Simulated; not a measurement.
# PbSiS4Li2, PBE: a self-consistent calculation at fixed positions

Program: an electronic-structure code (development build), plane waves with its own PAW datasets. The cell is a known structure type with other elements put in, then strained and with its atoms displaced. It was generated, and needn't be a real material.

## Input

Lengths are in Å, energies in eV and positions fractional. Keys for the starting density, mixing and convergence are left out.

```yaml
crystal:
  lattice:
    - [-3.149113, 3.177979, 3.768402]
    - [3.139943, -3.188193, 3.769279]
    - [3.121815, 3.160895, -3.776987]
  atoms:
    - { symbol: Pb, position: [0.999346, 0.998974, 0.997944] }
    - { symbol: Si, position: [0.500246, 0.501042, 0.004752] }
    - { symbol: S, position: [0.462561, 0.462195, 0.603713] }
    - { symbol: S, position: [0.531971, 0.14294, 0.003231] }
    - { symbol: S, position: [0.858706, 0.859288, 0.385175] }
    - { symbol: S, position: [0.144508, 0.53902, 0.00489] }
    - { symbol: Li, position: [0.750702, 0.253669, 0.4976] }
    - { symbol: Li, position: [0.259652, 0.750898, 0.503649] }
kpoints:
  mp_grid: { grid: [4, 4, 4], shift: [0.0, 0.5, 0.5] }
magnetization:
  spin_polarized: false
scf:
  occupations: { method: fermi_dirac }
  lower_state_search: "off"
hamiltonian:
  pseudopotentials: { kind: paw }
  xc: pbe
basis:
  ecutwfc: 420
```

## Result

- Free energy: -16567.1942 eV per cell, -2070.8993 eV per atom (its zero depends on the PAW datasets)
- Energy extrapolated to zero smearing: -16567.1942 eV per cell
- Valence electrons: 48
- k-points at the start of the run: 32
- Spin: not polarised

Electrons near each atom are the smooth valence density's integral over a sphere (radii in Å: Pb 1.40, Si 1.40, S 1.32, Li 1.40). The spheres may overlap, only waves up to 11 Å⁻¹ are summed, and the values aren't ionic charges.

| Atom | Electrons |
|---|---|
| Pb 1 | 11.84 |
| Si 2 | 4.10 |
| S 3 | 5.46 |
| S 4 | 5.48 |
| S 5 | 5.49 |
| S 6 | 5.48 |
| Li 7 | 3.04 |
| Li 8 | 3.04 |

Long-wave Fourier components of the smooth valence density, as the integral over the cell of the density times exp(-iG·r), in electrons:

| h k l | d, Å | Re | Im |
|---|---|---|---|
| 0 1 -1 | 4.858 | 5.26 | 0.14 |
| 1 0 0 | 4.845 | 4.93 | -0.15 |
| 1 0 -1 | 4.822 | 5.16 | -0.07 |
| 0 1 0 | 4.811 | 5.12 | 0.08 |
| 1 -1 0 | 4.474 | 9.59 | -0.03 |
| 0 0 1 | 4.435 | 9.55 | -0.36 |
| 1 1 -1 | 3.769 | -0.18 | 0.23 |
| 1 -1 1 | 3.169 | 3.80 | -0.14 |
| 1 -1 -1 | 3.131 | 3.77 | -0.18 |
| 0 2 -1 | 2.883 | 11.1 | -8.07 |
| 2 0 -1 | 2.882 | 11.2 | -8.05 |
| 1 1 -2 | 2.877 | 11.2 | 7.43 |
| 1 1 0 | 2.867 | 11.2 | 7.92 |
| 1 -2 1 | 2.657 | 6.83 | -4.39 |

This state isn't known to be the ground state.
